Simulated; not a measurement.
# SrPb, a composed functional: a self-consistent calculation at fixed positions

Program: an electronic-structure code (development build), plane waves with its own PAW datasets. The cell is a known structure type with other elements put in, then strained and with its atoms displaced. It was generated, and needn't be a real material.

## Input

Lengths are in Å, energies in eV and positions fractional. Keys for the starting density, mixing and convergence are left out.

```yaml
crystal:
  lattice:
    - [4.184749, -0.03341, 0.04883]
    - [-0.03341, 4.299283, 0.073214]
    - [0.04883, 0.073214, 4.028021]
  atoms:
    - { symbol: Sr, position: [0.992873, 0.999848, 0.98495] }
    - { symbol: Pb, position: [0.479163, 0.510343, 0.495882] }
kpoints:
  mp_grid: { grid: [3, 3, 3], shift: [0, 0, 0] }
magnetization:
  spin_polarized: false
scf:
  occupations: { method: fermi_dirac }
hamiltonian:
  pseudopotentials: { kind: paw }
  xc:
    exchange: pbe
    correlation: pbe
    exx: { coeff: 0.309, omega: 0.241 }
basis:
  ecutwfc: 420
```

## Result

The hybrid ran on the mesh above. Its free energy and density were then corrected to a 4×4×5 mesh, by adding the change that a PBE run showed between the two meshes.

- Free energy: -15459.4470 eV per cell, -7729.7235 eV per atom (its zero depends on the PAW datasets)
- Valence electrons: 24
- k-points at the start of the run: 14
- Spin: not polarised

Electrons near each atom are the smooth valence density's integral over a sphere (radii in Å: Sr 1.40, Pb 1.40). The spheres may overlap, only waves up to 11 Å⁻¹ are summed, and the values aren't ionic charges.

| Atom | Electrons |
|---|---|
| Sr 1 | 7.99 |
| Pb 2 | 12.02 |

Long-wave Fourier components of the smooth valence density, as its integral over the cell times exp(-iG·r), in electrons:

| h k l | d, Å | Re | Im |
|---|---|---|---|
| 0 1 0 | 4.297 | -3.66 | 0.66 |
| 1 0 0 | 4.183 | -3.59 | -1.02 |
| 0 0 1 | 4.025 | -3.61 | 0.33 |
| 1 -1 0 | 3.022 | 12.0 | 1.67 |
| 0 1 1 | 2.991 | 12.0 | 0.14 |
| 1 1 0 | 2.973 | 11.9 | 0.69 |
| 1 0 1 | 2.936 | 11.6 | 1.76 |
| 0 1 -1 | 2.887 | 11.4 | -1.05 |
| 1 0 -1 | 2.866 | 11.4 | 0.53 |
| 1 1 1 | 2.441 | -2.24 | -0.03 |
| 1 -1 -1 | 2.426 | -2.14 | -1.15 |
| 1 -1 1 | 2.408 | -2.09 | -0.77 |
| 1 1 -1 | 2.345 | -2.11 | -0.38 |
| 0 2 0 | 2.148 | 7.48 | -0.62 |

This state isn't known to be the ground state.
